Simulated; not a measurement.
# Pb6Fe6I2S2, a composed functional: a self-consistent calculation at fixed positions

Program: an electronic-structure code (development build), plane waves with its own PAW datasets. The cell is a known structure type with other elements put in, at an estimated volume. It was generated, and needn't be a real material.

## Input

Lengths are in Å, energies in eV and positions fractional. Keys for the starting density, mixing and convergence are left out.

```yaml
crystal:
  lattice:
    - [7.502492, 0.0, 0.0]
    - [0.0, 3.966208, 0.0]
    - [-2.154235, 0.0, 12.635989]
  atoms:
    - { symbol: Pb, position: [0.30009, 0.75, 0.93236] }
    - { symbol: Pb, position: [0.69991, 0.25, 0.06764] }
    - { symbol: Pb, position: [0.70456, 0.75, 0.78277] }
    - { symbol: Pb, position: [0.29544, 0.25, 0.21723] }
    - { symbol: Pb, position: [0.24951, 0.25, 0.54449] }
    - { symbol: Pb, position: [0.75049, 0.75, 0.45551] }
    - { symbol: Fe, position: [0.94765, 0.25, 0.86714] }
    - { symbol: Fe, position: [0.05235, 0.75, 0.13286] }
    - { symbol: Fe, position: [0.95781, 0.25, 0.37251] }
    - { symbol: Fe, position: [0.04219, 0.75, 0.62749] }
    - { symbol: Fe, position: [0.40582, 0.25, 0.7685] }
    - { symbol: Fe, position: [0.59418, 0.75, 0.2315] }
    - { symbol: I, position: [0.3478, 0.75, 0.42093] }
    - { symbol: I, position: [0.6522, 0.25, 0.57907] }
    - { symbol: S, position: [0.628, 0.75, 0.9535] }
    - { symbol: S, position: [0.372, 0.25, 0.0465] }
kpoints:
  mp_grid: { grid: [3, 5, 2], shift: [0.0, 0.0, 0.0] }
magnetization:
  spin_polarized: false
scf:
  occupations: { method: fermi_dirac, width: 0.0113 }
  lower_state_search: "off"
hamiltonian:
  pseudopotentials: { kind: paw }
  xc: { exchange: rpw86, correlation: pbe }
basis:
  ecutwfc: 420
```

## Result

- Free energy: -115911.3707 eV per cell, -7244.4607 eV per atom (its zero depends on the PAW datasets)
- Energy extrapolated to zero smearing: -115911.3541 eV per cell
- Valence electrons: 226
- k-points at the start of the run: 12
- Spin: not polarised

Electrons near each atom are the smooth valence density's integral over a sphere (radii in Å: Pb 1.40, Fe 1.40, I 1.40, S 1.32). The spheres may overlap, only waves up to 11 Å⁻¹ are summed, and the values aren't ionic charges.

| Atom | Electrons |
|---|---|
| Pb 1 | 12.22 |
| Pb 2 | 12.22 |
| Pb 3 | 12.19 |
| Pb 4 | 12.19 |
| Pb 5 | 12.22 |
| Pb 6 | 12.22 |
| Fe 7 | 15.08 |
| Fe 8 | 15.08 |
| Fe 9 | 15.11 |
| Fe 10 | 15.11 |
| Fe 11 | 15.12 |
| Fe 12 | 15.12 |
| I 13 | 15.27 |
| I 14 | 15.27 |
| S 15 | 5.74 |
| S 16 | 5.74 |

Long-wave Fourier components of the smooth valence density, as its integral over the cell times exp(-iG·r), in electrons:

| h k l | d, Å | Re | Im |
|---|---|---|---|
| 0 0 1 | 12.636 | -10.9 | 0.00 |
| 1 0 0 | 7.396 | -6.89 | 0.00 |
| 1 0 -1 | 6.909 | 1.72 | 0.00 |
| 0 0 2 | 6.318 | 5.81 | 0.00 |
| 1 0 1 | 5.961 | -8.53 | 0.00 |
| 1 0 -2 | 5.260 | 8.54 | 0.00 |
| 1 0 2 | 4.449 | 4.92 | 0.00 |
| 0 0 3 | 4.212 | -26.7 | 0.00 |
| 1 0 -3 | 3.957 | -2.82 | 0.00 |
| 0 1 1 | 3.784 | 14.9 | 0.00 |
| 0 1 -1 | 3.784 | -14.9 | 0.00 |
| 2 0 -1 | 3.722 | 14.8 | 0.00 |
| 2 0 0 | 3.698 | -4.47 | 0.00 |
| 1 1 0 | 3.495 | -2.79 | 0.00 |

This state isn't known to be the ground state.
